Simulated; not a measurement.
# FeNiGe2, HSE06: a self-consistent calculation at fixed positions

Program: an electronic-structure code (development build), plane waves with its own PAW datasets. The cell is a known structure type with other elements put in, then strained and with its atoms displaced. It was generated, and needn't be a real material.

## Input

Lengths are in Å, energies in eV and positions fractional. Keys for the starting density, mixing and convergence are left out.

```yaml
crystal:
  lattice:
    - [3.648766, -8.2e-05, -0.01693]
    - [-1.824454, 3.151888, 0.029074]
    - [-0.021474, 0.030183, 4.667633]
  atoms:
    - { symbol: Fe, position: [0.992835, 0.982062, 0.005219] }
    - { symbol: Ni, position: [0.988742, 0.004423, 0.520361] }
    - { symbol: Ge, position: [0.341209, 0.681005, 0.267832] }
    - { symbol: Ge, position: [0.674853, 0.369746, 0.726257] }
kpoints:
  mp_grid: { grid: [3, 3, 2], shift: [0, 0, 0] }
magnetization:
  spin_polarized: false
scf:
  occupations: { method: fermi_dirac }
hamiltonian:
  pseudopotentials: { kind: paw }
  xc: hse06
basis:
  ecutwfc: 420
```

## Result

The hybrid ran on the mesh above. Its free energy and density were then corrected to a 6×6×4 mesh, by adding the change that a PBE run showed between the two meshes.

- Free energy: -18906.7801 eV per cell, -4726.6950 eV per atom (its zero depends on the PAW datasets)
- Valence electrons: 62
- k-points at the start of the run: 10
- Spin: not polarised

Electrons near each atom are the smooth valence density's integral over a sphere (radii in Å: Fe 1.40, Ni 1.38, Ge 1.40). The spheres may overlap, only waves up to 11 Å⁻¹ are summed, and the values aren't ionic charges.

| Atom | Electrons |
|---|---|
| Fe 1 | 16.22 |
| Ni 2 | 18.53 |
| Ge 3 | 13.24 |
| Ge 4 | 13.36 |

Long-wave Fourier components of the smooth valence density, as its integral over the cell times exp(-iG·r), in electrons:

| h k l | d, Å | Re | Im |
|---|---|---|---|
| 0 0 1 | 4.667 | -5.02 | 1.52 |
| 1 0 0 | 3.158 | 15.9 | 2.05 |
| 1 -1 0 | 3.158 | 17.1 | -0.41 |
| 0 1 0 | 3.152 | 14.8 | 2.76 |
| 1 -1 -1 | 2.633 | -16.6 | -4.62 |
| 0 1 1 | 2.628 | 13.6 | 0.64 |
| 1 0 -1 | 2.617 | 14.3 | -2.84 |
| 1 0 1 | 2.614 | -16.2 | 1.31 |
| 1 -1 1 | 2.598 | 14.3 | 1.43 |
| 0 1 -1 | 2.596 | -15.2 | 2.63 |
| 0 0 2 | 2.334 | 5.06 | -4.25 |
| 1 -1 -2 | 1.890 | 26.4 | 4.08 |
| 0 1 2 | 1.887 | 21.9 | -2.98 |
| 1 0 -2 | 1.878 | 20.7 | 3.74 |

This state isn't known to be the ground state.
